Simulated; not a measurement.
# Mg16S15, PBE: a self-consistent calculation at fixed positions

Program: an electronic-structure code (development build), plane waves with its own PAW datasets. The cell is a crystal's, with a point defect. It was generated, and needn't be a real material.

## Input

Lengths are in Å, energies in eV and positions fractional. Keys for the starting density, mixing and convergence are left out.

```yaml
crystal:
  lattice:
    - [-5.2306484, 5.2306484, 5.2306484]
    - [5.2306484, -5.2306484, 5.2306484]
    - [5.2306484, 5.2306484, -5.2306484]
  atoms:
    - { symbol: Mg, position: [0.002391311, 0.002391311, 0.0], spin: 0.1667 }
    - { symbol: Mg, position: [0.002391311, 0.25, 0.752391311], spin: 0.1667 }
    - { symbol: Mg, position: [0.0, 0.5, 0.5] }
    - { symbol: Mg, position: [0.0, 0.75, 0.25] }
    - { symbol: Mg, position: [0.25, 0.002391311, 0.752391311], spin: 0.1667 }
    - { symbol: Mg, position: [0.25, 0.25, 0.5] }
    - { symbol: Mg, position: [0.25, 0.497608689, 0.247608689], spin: 0.1667 }
    - { symbol: Mg, position: [0.25, 0.75, 0.0] }
    - { symbol: Mg, position: [0.5, 0.0, 0.5] }
    - { symbol: Mg, position: [0.497608689, 0.25, 0.247608689], spin: 0.1667 }
    - { symbol: Mg, position: [0.497608689, 0.497608689, 0.0], spin: 0.1667 }
    - { symbol: Mg, position: [0.5, 0.75, 0.75] }
    - { symbol: Mg, position: [0.75, 0.0, 0.25] }
    - { symbol: Mg, position: [0.75, 0.25, 0.0] }
    - { symbol: Mg, position: [0.75, 0.5, 0.75] }
    - { symbol: Mg, position: [0.75, 0.75, 0.5] }
    - { symbol: S, position: [0.5, 0.5, 0.5] }
    - { symbol: S, position: [0.5, 0.75, 0.25] }
    - { symbol: S, position: [0.5, 0.0, 0.0] }
    - { symbol: S, position: [0.5, 0.25, 0.75] }
    - { symbol: S, position: [0.75, 0.5, 0.25] }
    - { symbol: S, position: [0.75, 0.75, 0.0] }
    - { symbol: S, position: [0.75, 0.0, 0.75] }
    - { symbol: S, position: [0.75, 0.25, 0.5] }
    - { symbol: S, position: [0.0, 0.5, 0.0] }
    - { symbol: S, position: [0.0, 0.75, 0.75] }
    - { symbol: S, position: [0.0, 0.0, 0.5] }
    - { symbol: S, position: [0.0, 0.25, 0.25] }
    - { symbol: S, position: [0.25, 0.5, 0.75] }
    - { symbol: S, position: [0.25, 0.75, 0.5] }
    - { symbol: S, position: [0.25, 0.0, 0.25] }
kpoints:
  mp_grid: { grid: [3, 3, 3], shift: [0.5, 0.5, 0.5] }
magnetization:
  spin_polarized: true
scf:
  occupations: { method: fermi_dirac }
hamiltonian:
  pseudopotentials: { kind: paw }
  xc: pbe
basis:
  ecutwfc: 420
total_charge: 1
```

## Result

- Free energy: -44361.2878 eV per cell, -1431.0093 eV per atom (its zero depends on the PAW datasets)
- Energy extrapolated to zero smearing: -44361.2819 eV per cell
- Valence electrons: 249
- k-points at the start of the run: 4
- Spin: collinear

Electrons near each atom are the smooth valence density's integral over a sphere (radii in Å: Mg 1.40, S 1.32). The spheres may overlap, only waves up to 11 Å⁻¹ are summed, and the values aren't ionic charges. The spin moments are the program's own, from other spheres that don't overlap.

| Atom | Electrons | Spin moment, μB |
|---|---|---|
| Mg 1 | 8.88 | 0.01 |
| Mg 2 | 8.88 | 0.01 |
| Mg 3 | 8.94 | 0.00 |
| Mg 4 | 8.94 | 0.00 |
| Mg 5 | 8.88 | 0.01 |
| Mg 6 | 8.95 | 0.00 |
| Mg 7 | 8.88 | 0.01 |
| Mg 8 | 8.95 | 0.00 |
| Mg 9 | 8.94 | 0.00 |
| Mg 10 | 8.88 | 0.01 |
| Mg 11 | 8.88 | 0.01 |
| Mg 12 | 8.94 | 0.00 |
| Mg 13 | 8.94 | 0.00 |
| Mg 14 | 8.95 | 0.00 |
| Mg 15 | 8.94 | 0.00 |
| Mg 16 | 8.95 | 0.00 |
| S 17 | 5.43 | 0.01 |
| S 18 | 5.43 | 0.01 |
| S 19 | 5.43 | 0.01 |
| S 20 | 5.43 | 0.01 |
| S 21 | 5.43 | 0.01 |
| S 22 | 5.42 | 0.01 |
| S 23 | 5.43 | 0.01 |
| S 24 | 5.42 | 0.01 |
| S 25 | 5.43 | 0.01 |
| S 26 | 5.43 | 0.01 |
| S 27 | 5.43 | 0.01 |
| S 28 | 5.43 | 0.01 |
| S 29 | 5.43 | 0.01 |
| S 30 | 5.42 | 0.01 |
| S 31 | 5.43 | 0.01 |

Long-wave Fourier components of the smooth valence density, as its integral over the cell times exp(-iG·r), in electrons:

| h k l | d, Å | Re | Im |
|---|---|---|---|
| 1 0 0 | 7.397 | 0.00 | 4.86 |
| 0 0 1 | 7.397 | -4.86 | 0.00 |
| 0 1 0 | 7.397 | 0.00 | 4.86 |
| 0 1 -1 | 7.397 | 0.00 | 4.86 |
| 1 0 -1 | 7.397 | 0.00 | 4.86 |
| 1 -1 0 | 7.397 | -4.86 | 0.00 |
| 1 1 -1 | 5.231 | 4.75 | 0.00 |
| 1 -1 1 | 5.231 | -4.75 | 0.00 |
| 1 -1 -1 | 5.231 | -4.75 | 0.00 |
| 1 1 0 | 4.271 | 3.72 | 0.00 |
| 0 1 1 | 4.271 | 0.00 | 3.72 |
| 0 1 -2 | 4.271 | 0.00 | 3.72 |
| 0 2 -1 | 4.271 | 3.72 | 0.00 |
| 1 0 1 | 4.271 | 0.00 | 3.72 |

This state isn't known to be the ground state.
